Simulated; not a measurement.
# PdFe3N, a composed functional: a self-consistent calculation at fixed positions

Program: an electronic-structure code (development build), plane waves with its own PAW datasets. The cell is a known structure type with other elements put in, at an estimated volume. It was generated, and needn't be a real material.

## Input

Lengths are in Å, energies in eV and positions fractional. Keys for the starting density, mixing and convergence are left out.

```yaml
crystal:
  lattice:
    - [3.811113, 0.0, 0.0]
    - [0.0, 3.811113, 0.0]
    - [0.0, 0.0, 3.811113]
  atoms:
    - { symbol: Pd, position: [0.0, 0.0, 0.0] }
    - { symbol: Fe, position: [0.0, 0.5, 0.5] }
    - { symbol: Fe, position: [0.5, 0.0, 0.5] }
    - { symbol: Fe, position: [0.5, 0.5, 0.0] }
    - { symbol: "N", position: [0.5, 0.5, 0.5] }
kpoints:
  mp_grid: { grid: [5, 5, 5], shift: [0.5, 0.5, 0.5] }
magnetization:
  spin_polarized: false
scf:
  occupations: { method: gaussian, width: 0.0305 }
  lower_state_search: "off"
hamiltonian:
  pseudopotentials: { kind: paw }
  xc: { exchange: { rpw86: 0.57, rpbe: 0.43 }, correlation: lyp }
basis:
  ecutwfc: 420
```

## Result

- Free energy: -20877.6690 eV per cell, -4175.5338 eV per atom (its zero depends on the PAW datasets)
- Energy extrapolated to zero smearing: -20877.6665 eV per cell
- Valence electrons: 71
- k-points at the start of the run: 10
- Spin: not polarised

Electrons near each atom are the smooth valence density's integral over a sphere (radii in Å: Pd 1.40, Fe 1.40, N 1.02). The spheres may overlap, only waves up to 11 Å⁻¹ are summed, and the values aren't ionic charges.

| Atom | Electrons |
|---|---|
| Pd 1 | 17.48 |
| Fe 2 | 16.29 |
| Fe 3 | 16.29 |
| Fe 4 | 16.29 |
| N 5 | 5.25 |

Long-wave Fourier components of the smooth valence density, as its integral over the cell times exp(-iG·r), in electrons:

| h k l | d, Å | Re | Im |
|---|---|---|---|
| 0 0 1 | 3.811 | -3.05 | 0.00 |
| 0 1 0 | 3.811 | -3.05 | 0.00 |
| 1 0 0 | 3.811 | -3.05 | 0.00 |
| 0 1 1 | 2.695 | 2.92 | 0.00 |
| 0 1 -1 | 2.695 | 2.92 | 0.00 |
| 1 0 1 | 2.695 | 2.92 | 0.00 |
| 1 0 -1 | 2.695 | 2.92 | 0.00 |
| 1 1 0 | 2.695 | 2.92 | 0.00 |
| 1 -1 0 | 2.695 | 2.92 | 0.00 |
| 1 1 1 | 2.200 | 33.5 | 0.00 |
| 1 1 -1 | 2.200 | 33.5 | 0.00 |
| 1 -1 1 | 2.200 | 33.5 | 0.00 |
| 1 -1 -1 | 2.200 | 33.5 | 0.00 |
| 0 0 2 | 1.906 | 32.8 | 0.00 |

This state isn't known to be the ground state.
